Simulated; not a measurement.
# Yb2Al2S4O2, r2SCAN: a self-consistent calculation at fixed positions

Program: an electronic-structure code (development build), plane waves with its own PAW datasets. The cell is a known structure type with other elements put in, at an estimated volume. It was generated, and needn't be a real material.

## Input

Lengths are in Å, energies in eV and positions fractional. Keys for the starting density, mixing and convergence are left out.

```yaml
crystal:
  lattice:
    - [3.8687812, 0.0, 0.0]
    - [0.0, 3.8541276, 0.0]
    - [0.0, 0.0, 12.02262243]
  atoms:
    - { symbol: Yb, position: [0.25, 0.25, 0.09806] }
    - { symbol: Yb, position: [0.75, 0.75, 0.90194] }
    - { symbol: Al, position: [0.25, 0.25, 0.60783] }
    - { symbol: Al, position: [0.75, 0.75, 0.39217] }
    - { symbol: S, position: [0.25, 0.25, 0.4116] }
    - { symbol: S, position: [0.75, 0.75, 0.5884] }
    - { symbol: S, position: [0.25, 0.25, 0.7909] }
    - { symbol: S, position: [0.75, 0.75, 0.2091] }
    - { symbol: O, position: [0.75, 0.25, 0.0] }
    - { symbol: O, position: [0.25, 0.75, 0.0] }
kpoints:
  mp_grid: { grid: [5, 5, 2], shift: [0.5, 0.5, 0.0] }
magnetization:
  spin_polarized: false
scf:
  occupations: { method: cold, width: 0.0214 }
  lower_state_search: standard
hamiltonian:
  pseudopotentials: { kind: paw }
  xc: r2scan
basis:
  ecutwfc: 500
```

## Result

- Free energy: -33466.6561 eV per cell, -3346.6656 eV per atom (its zero depends on the PAW datasets)
- Energy extrapolated to zero smearing: -33466.6556 eV per cell
- Valence electrons: 90
- k-points at the start of the run: 18
- Spin: not polarised

Electrons near each atom are the smooth valence density's integral over a sphere (radii in Å: Yb 1.40, Al 1.40, S 1.32, O 0.95). The spheres may overlap, only waves up to 11 Å⁻¹ are summed, and the values aren't ionic charges.

| Atom | Electrons |
|---|---|
| Yb 1 | 22.01 |
| Yb 2 | 22.01 |
| Al 3 | 2.03 |
| Al 4 | 2.03 |
| S 5 | 5.38 |
| S 6 | 5.38 |
| S 7 | 5.42 |
| S 8 | 5.42 |
| O 9 | 5.72 |
| O 10 | 5.72 |

Long-wave Fourier components of the smooth valence density, as its integral over the cell times exp(-iG·r), in electrons:

| h k l | d, Å | Re | Im |
|---|---|---|---|
| 0 0 1 | 12.023 | 38.9 | 0.00 |
| 0 0 2 | 6.011 | 21.9 | 0.00 |
| 0 0 3 | 4.008 | -3.65 | 0.00 |
| 1 0 1 | 3.683 | -16.6 | 0.00 |
| 1 0 -1 | 3.683 | 16.6 | 0.00 |
| 0 1 1 | 3.670 | -16.6 | 0.00 |
| 0 1 -1 | 3.670 | 16.6 | 0.00 |
| 1 0 2 | 3.253 | -25.0 | 0.00 |
| 1 0 -2 | 3.253 | 25.0 | 0.00 |
| 0 1 2 | 3.244 | -25.0 | 0.00 |
| 0 1 -2 | 3.244 | 25.0 | 0.00 |
| 0 0 4 | 3.006 | -17.2 | 0.00 |
| 1 0 3 | 2.783 | -37.7 | 0.00 |
| 1 0 -3 | 2.783 | 37.7 | 0.00 |

This state isn't known to be the ground state.
